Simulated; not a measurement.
# ErCs, r2SCAN +U: a self-consistent calculation at fixed positions

Program: an electronic-structure code (development build), plane waves with its own PAW datasets. The cell is a known structure type with other elements put in, then strained and with its atoms displaced. It was generated, and needn't be a real material.

## Input

Lengths are in Å, energies in eV and positions fractional. Keys for the starting density, mixing and convergence are left out.

```yaml
crystal:
  lattice:
    - [4.076434, -0.061007, -0.003237]
    - [-0.061007, 4.124485, 0.007343]
    - [-0.003237, 0.007343, 4.168936]
  atoms:
    - { symbol: Er, position: [0.994788, 0.976042, 0.07386] }
    - { symbol: Cs, position: [0.531654, 0.469373, 0.544362] }
kpoints:
  mp_grid: { grid: [5, 5, 4], shift: [0.0, 0.0, 0.5] }
magnetization:
  spin_polarized: false
scf:
  occupations: { method: gaussian, width: 0.0877 }
hamiltonian:
  pseudopotentials: { kind: paw }
  xc: r2scan
  hubbard:
    projectors: all-electron-ortho-atomic
    sites: [{ species: Er, l: f, u: 8.2, j: 0.8 }]
basis:
  ecutwfc: 500
```

## Result

- Free energy: -17778.9433 eV per cell, -8889.4716 eV per atom (its zero depends on the PAW datasets)
- Energy extrapolated to zero smearing: -17778.9384 eV per cell
- Valence electrons: 31
- k-points at the start of the run: 50
- Spin: not polarised

Electrons near each atom are the smooth valence density's integral over a sphere (radii in Å: Er 1.40, Cs 1.40). The spheres may overlap, only waves up to 11 Å⁻¹ are summed, and the values aren't ionic charges.

| Atom | Electrons |
|---|---|
| Er 1 | 20.11 |
| Cs 2 | 6.77 |

Eigenvalues of the Hubbard occupation matrices (for one spin):

- Er 1 4f: 0.00 0.99 0.99 1.00 1.00 1.00 1.00

Long-wave Fourier components of the smooth valence density, as its integral over the cell times exp(-iG·r), in electrons:

| h k l | d, Å | Re | Im |
|---|---|---|---|
| 0 0 1 | 4.169 | 10.8 | -6.40 |
| 0 1 0 | 4.123 | 12.4 | 1.68 |
| 1 0 0 | 4.075 | 12.5 | 1.48 |
| 1 -1 0 | 2.942 | 16.9 | -2.76 |
| 0 1 1 | 2.937 | 16.5 | -4.68 |
| 0 1 -1 | 2.926 | 14.2 | 9.55 |
| 1 0 -1 | 2.916 | 15.4 | 7.06 |
| 1 0 1 | 2.912 | 15.5 | -7.26 |
| 1 1 0 | 2.856 | 16.5 | 2.56 |
| 1 -1 -1 | 2.408 | 10.1 | 4.42 |
| 1 -1 1 | 2.400 | 9.09 | -5.81 |
| 1 1 1 | 2.358 | 10.3 | -2.96 |
| 1 1 -1 | 2.355 | 8.31 | 6.97 |
| 0 0 2 | 2.084 | 7.25 | -9.21 |

This state isn't known to be the ground state.
